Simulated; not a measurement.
# S8Cu4Sc4, PBE: a self-consistent calculation at fixed positions

Program: an electronic-structure code (development build), plane waves with its own PAW datasets. The cell is strained, with displaced atoms. It was generated, and needn't be a real material.

## Input

Lengths are in Å, energies in eV and positions fractional. Keys for the starting density, mixing and convergence are left out.

```yaml
crystal:
  lattice:
    - [3.648744, 6.20359, -0.020426]
    - [-3.76921, 6.273141, -0.128778]
    - [0.088491, -0.070353, 6.149516]
  atoms:
    - { symbol: S, position: [0.185633, 0.1641, 0.769272] }
    - { symbol: S, position: [0.183468, 0.666601, 0.778167] }
    - { symbol: S, position: [0.637616, 0.191055, 0.760163] }
    - { symbol: S, position: [0.668573, 0.675944, 0.77661] }
    - { symbol: S, position: [0.288538, 0.343679, 0.253895] }
    - { symbol: S, position: [0.387473, 0.833899, 0.229746] }
    - { symbol: S, position: [0.85284, 0.305579, 0.263263] }
    - { symbol: S, position: [0.828754, 0.828557, 0.274289] }
    - { symbol: Cu, position: [0.147308, 0.149488, 0.38506] }
    - { symbol: Cu, position: [0.170467, 0.693892, 0.439814] }
    - { symbol: Cu, position: [0.646565, 0.150763, 0.402849] }
    - { symbol: Cu, position: [0.613869, 0.684616, 0.437429] }
    - { symbol: Sc, position: [0.024078, 0.9827, 0.001734] }
    - { symbol: Sc, position: [0.001771, 0.466673, 0.99845] }
    - { symbol: Sc, position: [0.50012, 0.005583, 0.98007] }
    - { symbol: Sc, position: [0.498023, 0.51887, 0.955125] }
kpoints:
  mp_grid: { grid: [3, 3, 3], shift: [0.0, 0.0, 0.0] }
magnetization:
  spin_polarized: false
scf:
  occupations: { method: fermi_dirac }
  lower_state_search: "off"
hamiltonian:
  pseudopotentials: { kind: paw }
  xc: pbe
basis:
  ecutwfc: 420
```

## Result

- Free energy: -42277.8009 eV per cell, -2642.3626 eV per atom (its zero depends on the PAW datasets)
- Energy extrapolated to zero smearing: -42277.7971 eV per cell
- Valence electrons: 168
- k-points at the start of the run: 14
- Spin: not polarised

Electrons near each atom are the smooth valence density's integral over a sphere (radii in Å: S 1.32, Cu 1.40, Sc 1.40). The spheres may overlap, only waves up to 11 Å⁻¹ are summed, and the values aren't ionic charges.

| Atom | Electrons |
|---|---|
| S 1 | 5.52 |
| S 2 | 5.68 |
| S 3 | 5.53 |
| S 4 | 5.68 |
| S 5 | 5.51 |
| S 6 | 5.88 |
| S 7 | 5.68 |
| S 8 | 5.49 |
| Cu 9 | 19.07 |
| Cu 10 | 18.63 |
| Cu 11 | 18.77 |
| Cu 12 | 19.07 |
| Sc 13 | 9.55 |
| Sc 14 | 9.75 |
| Sc 15 | 9.86 |
| Sc 16 | 9.90 |

Long-wave Fourier components of the smooth valence density, as the integral over the cell of the density times exp(-iG·r), in electrons:

| h k l | d, Å | Re | Im |
|---|---|---|---|
| 0 1 0 | 6.426 | 7.88 | 3.69 |
| 1 0 0 | 6.322 | -6.40 | -6.32 |
| 1 1 0 | 6.236 | 3.58 | -7.39 |
| 0 0 1 | 6.146 | -21.7 | -31.2 |
| 0 1 -1 | 4.525 | 1.60 | 2.65 |
| 1 0 1 | 4.435 | 2.88 | -4.41 |
| 1 1 -1 | 4.429 | -2.03 | -2.76 |
| 1 0 -1 | 4.379 | 5.58 | 3.82 |
| 0 1 1 | 4.362 | -8.74 | -16.0 |
| 1 1 1 | 4.328 | -9.74 | -0.48 |
| 1 -1 0 | 3.707 | -1.20 | 7.11 |
| 1 2 0 | 3.655 | 0.42 | 10.7 |
| 2 1 0 | 3.598 | -0.31 | -6.00 |
| 1 -1 1 | 3.216 | 6.68 | -3.48 |

This state isn't known to be the ground state.
